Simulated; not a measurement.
# Y4Na4O8, r2SCAN: a self-consistent calculation at fixed positions

Program: an electronic-structure code (development build), plane waves with its own PAW datasets. The cell is a crystal's, with a point defect. It was generated, and needn't be a real material.

## Input

Lengths are in Å, energies in eV and positions fractional. Keys for the starting density, mixing and convergence are left out.

```yaml
crystal:
  lattice:
    - [-0.314765, 6.763669, 3.190385]
    - [5.019485, -0.128445, 3.083475]
    - [5.360642, -0.090132, -3.379669]
  atoms:
    - { symbol: "Y", position: [0.646319, 0.671989, 0.074152] }
    - { symbol: "Y", position: [0.374439, 0.323683, 0.909905] }
    - { symbol: Na, position: [0.122608, 0.443585, 0.322844] }
    - { symbol: "Y", position: [0.886337, 0.553521, 0.683298] }
    - { symbol: Na, position: [0.097435, 0.961643, 0.776896] }
    - { symbol: "Y", position: [0.893734, 0.049884, 0.203124] }
    - { symbol: O, position: [0.631907, 0.94061, 0.250844] }
    - { symbol: O, position: [0.620163, 0.454269, 0.846358] }
    - { symbol: O, position: [0.363998, 0.067994, 0.752821] }
    - { symbol: O, position: [0.392851, 0.563379, 0.158657] }
    - { symbol: Na, position: [0.627465, 0.172741, 0.575083] }
    - { symbol: Na, position: [0.392615, 0.784583, 0.457096] }
    - { symbol: O, position: [0.140923, 0.148626, 0.063681] }
    - { symbol: O, position: [0.12237, 0.711086, 0.564729] }
    - { symbol: O, position: [0.864428, 0.849379, 0.940011] }
    - { symbol: O, position: [0.867993, 0.319729, 0.391189] }
kpoints:
  mp_grid: { grid: [3, 4, 4], shift: [0.0, 0.5, 0.5] }
magnetization:
  spin_polarized: false
scf:
  occupations: { method: fermi_dirac, width: 0.0442 }
  lower_state_search: "off"
hamiltonian:
  pseudopotentials: { kind: paw }
  xc: r2scan
basis:
  ecutwfc: 500
```

## Result

- Free energy: -25965.1982 eV per cell, -1622.8249 eV per atom (its zero depends on the PAW datasets)
- Energy extrapolated to zero smearing: -25965.1982 eV per cell
- Valence electrons: 128
- k-points at the start of the run: 24
- Spin: not polarised

Electrons near each atom are the smooth valence density's integral over a sphere (radii in Å: Y 1.40, Na 1.40, O 0.95). The spheres may overlap, only waves up to 11 Å⁻¹ are summed, and the values aren't ionic charges.

| Atom | Electrons |
|---|---|
| Y 1 | 9.20 |
| Y 2 | 9.06 |
| Na 3 | 8.42 |
| Y 4 | 8.74 |
| Na 5 | 8.57 |
| Y 6 | 9.03 |
| O 7 | 5.72 |
| O 8 | 5.74 |
| O 9 | 5.68 |
| O 10 | 5.62 |
| Na 11 | 8.45 |
| Na 12 | 8.41 |
| O 13 | 5.64 |
| O 14 | 5.73 |
| O 15 | 5.67 |
| O 16 | 5.72 |

Long-wave Fourier components of the smooth valence density, as the integral over the cell of the density times exp(-iG·r), in electrons:

| h k l | d, Å | Re | Im |
|---|---|---|---|
| 1 0 0 | 6.778 | 1.47 | 2.71 |
| 1 0 -1 | 5.264 | -10.1 | 3.41 |
| 0 0 1 | 5.222 | 3.89 | 0.82 |
| 0 1 1 | 5.171 | 3.87 | 0.13 |
| 0 1 0 | 4.980 | 1.18 | 0.60 |
| 1 1 0 | 4.867 | 2.97 | -0.28 |
| 1 -1 -1 | 4.200 | 2.61 | -3.52 |
| 1 1 1 | 4.028 | -4.35 | -0.59 |
| 2 0 -1 | 3.557 | -2.22 | 0.21 |
| 1 0 1 | 3.518 | 0.34 | 0.84 |
| 1 -1 0 | 3.493 | 4.41 | 0.93 |
| 2 0 0 | 3.389 | 2.88 | -1.93 |
| 2 1 0 | 3.378 | -1.07 | -0.38 |
| 1 1 -1 | 3.225 | 0.34 | -2.79 |

This state isn't known to be the ground state.
